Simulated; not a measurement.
# SrF6Cr, PBE with spin-orbit coupling: a self-consistent calculation at fixed positions

Program: an electronic-structure code (development build), plane waves with its own PAW datasets. The cell is strained, with displaced atoms. It was generated, and needn't be a real material.

## Input

Lengths are in Å, energies in eV and positions fractional. Keys for the starting density, mixing and convergence are left out.

```yaml
crystal:
  lattice:
    - [3.572961, 2.046048, 2.296337]
    - [-3.559323, 2.048557, 2.272895]
    - [0.008992, -4.092592, 2.28281]
  atoms:
    - { symbol: Sr, position: [0.513953, 0.511649, 0.438753] }
    - { symbol: F, position: [0.300666, 0.909933, 0.268884] }
    - { symbol: F, position: [0.239387, 0.211286, 0.886656] }
    - { symbol: F, position: [0.858181, 0.217935, 0.25595] }
    - { symbol: F, position: [0.724596, 0.116088, 0.699071] }
    - { symbol: F, position: [0.124776, 0.727469, 0.742806] }
    - { symbol: F, position: [0.684045, 0.749932, 0.12847] }
    - { symbol: Cr, position: [0.991913, 0.990541, 0.993483], spin: 3, spin_axis: [0.00192, -0.87333, 0.48713] }
kpoints:
  mp_grid: { grid: [4, 4, 4], shift: [0.0, 0.5, 0.0] }
magnetization:
  noncollinear: true
  spin_orbit: true
scf:
  occupations: { method: fermi_dirac }
hamiltonian:
  pseudopotentials: { kind: paw_fr }
  xc: pbe
basis:
  ecutwfc: 420
```

## Result

- Free energy: -11778.3030 eV per cell, -1472.2879 eV per atom (its zero depends on the PAW datasets)
- Energy extrapolated to zero smearing: -11778.2397 eV per cell
- Valence electrons: 66
- k-points at the start of the run: 64
- Spin: spinor wavefunctions
- Total spin moment of the cell: about (-0.8, 0.7, 1.7) μB

Electrons near each atom are the smooth valence density's integral over a sphere (radii in Å: Sr 1.40, F 0.96, Cr 1.40). The spheres may overlap, only waves up to 11 Å⁻¹ are summed, and the values aren't ionic charges. The spin moments are the program's own, under a smooth weight round each atom that overlaps its neighbours', so an atom can show some of a neighbour's spin and they needn't add up to the total.

| Atom | Electrons | Spin moment (x, y, z), μB |
|---|---|---|
| Sr 1 | 8.08 | 0.00, 0.00, 0.00 |
| F 2 | 6.72 | -0.04, 0.03, 0.09 |
| F 3 | 6.82 | -0.11, 0.09, 0.24 |
| F 4 | 6.76 | -0.07, 0.06, 0.16 |
| F 5 | 6.69 | -0.04, 0.03, 0.08 |
| F 6 | 6.72 | -0.06, 0.05, 0.13 |
| F 7 | 6.76 | -0.03, 0.03, 0.08 |
| Cr 8 | 15.63 | -0.65, 0.57, 1.51 |

Long-wave Fourier components of the smooth valence density, as its integral over the cell times exp(-iG·r), in electrons:

| h k l | d, Å | Re | Im |
|---|---|---|---|
| 1 0 0 | 4.597 | 7.83 | 1.39 |
| 0 1 0 | 4.572 | 16.5 | 0.64 |
| 0 0 1 | 4.571 | 10.9 | -2.80 |
| 1 -1 0 | 3.566 | 9.06 | 2.14 |
| 0 1 -1 | 3.551 | 10.7 | 0.18 |
| 1 0 -1 | 3.549 | 8.39 | -7.66 |
| 1 0 1 | 3.002 | 17.4 | 3.68 |
| 1 1 0 | 2.993 | 15.9 | -2.50 |
| 0 1 1 | 2.987 | 15.7 | 1.17 |
| 1 -1 1 | 2.818 | 16.9 | -2.03 |
| 1 -1 -1 | 2.805 | 11.3 | 2.23 |
| 1 1 -1 | 2.802 | 13.0 | -0.94 |
| 2 0 0 | 2.299 | -5.94 | -2.61 |
| 0 2 0 | 2.286 | -4.14 | -5.17 |

This state isn't known to be the ground state.
